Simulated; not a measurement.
# PrMn2Si2, r2SCAN: a self-consistent calculation at fixed positions

Program: an electronic-structure code (development build), plane waves with its own PAW datasets. The cell is strained, with displaced atoms. It was generated, and needn't be a real material.

## Input

Lengths are in Å, energies in eV and positions fractional. Keys for the starting density, mixing and convergence are left out.

```yaml
crystal:
  lattice:
    - [0.006264, 3.959911, 0.0068]
    - [3.938904, 0.006264, -0.005523]
    - [1.979833, 1.974162, -5.212398]
  atoms:
    - { symbol: Pr, position: [0.996807, 0.00345, 0.002386] }
    - { symbol: Mn, position: [0.736866, 0.253566, 0.505947] }
    - { symbol: Mn, position: [0.267024, 0.768393, 0.491833] }
    - { symbol: Si, position: [0.369577, 0.372339, 0.246191] }
    - { symbol: Si, position: [0.624488, 0.616261, 0.768893] }
kpoints:
  mp_grid: { grid: [5, 5, 4], shift: [0.5, 0.5, 0.0] }
magnetization:
  spin_polarized: false
scf:
  occupations: { method: fermi_dirac }
  lower_state_search: standard
hamiltonian:
  pseudopotentials: { kind: paw }
  xc: r2scan
basis:
  ecutwfc: 500
```

## Result

- Free energy: -16034.9546 eV per cell, -3206.9909 eV per atom (its zero depends on the PAW datasets)
- Energy extrapolated to zero smearing: -16034.7266 eV per cell
- Valence electrons: 51
- k-points at the start of the run: 51
- Spin: not polarised

Electrons near each atom are the smooth valence density's integral over a sphere (radii in Å: Pr 1.40, Mn 1.40, Si 1.40). The spheres may overlap, only waves up to 11 Å⁻¹ are summed, and the values aren't ionic charges.

| Atom | Electrons |
|---|---|
| Pr 1 | 10.44 |
| Mn 2 | 14.76 |
| Mn 3 | 14.77 |
| Si 4 | 3.82 |
| Si 5 | 3.72 |

Long-wave Fourier components of the smooth valence density, as its integral over the cell times exp(-iG·r), in electrons:

| h k l | d, Å | Re | Im |
|---|---|---|---|
| 0 0 1 | 5.213 | -16.5 | -0.35 |
| 1 0 0 | 3.706 | 2.55 | 0.13 |
| 1 0 1 | 3.698 | 5.69 | 0.12 |
| 0 1 1 | 3.688 | 4.55 | -0.23 |
| 0 1 0 | 3.681 | 5.77 | -0.33 |
| 1 1 1 | 2.797 | -13.1 | 1.42 |
| 1 -1 0 | 2.788 | -13.2 | -0.96 |
| 1 0 -1 | 2.616 | 8.00 | 0.17 |
| 0 1 2 | 2.610 | 4.43 | -0.23 |
| 1 0 2 | 2.608 | 5.08 | -0.11 |
| 0 0 2 | 2.607 | 21.7 | 0.28 |
| 0 1 -1 | 2.602 | 3.50 | 0.19 |
| 1 1 0 | 2.465 | 21.7 | -1.47 |
| 1 1 2 | 2.464 | 22.0 | -1.35 |

This state isn't known to be the ground state.
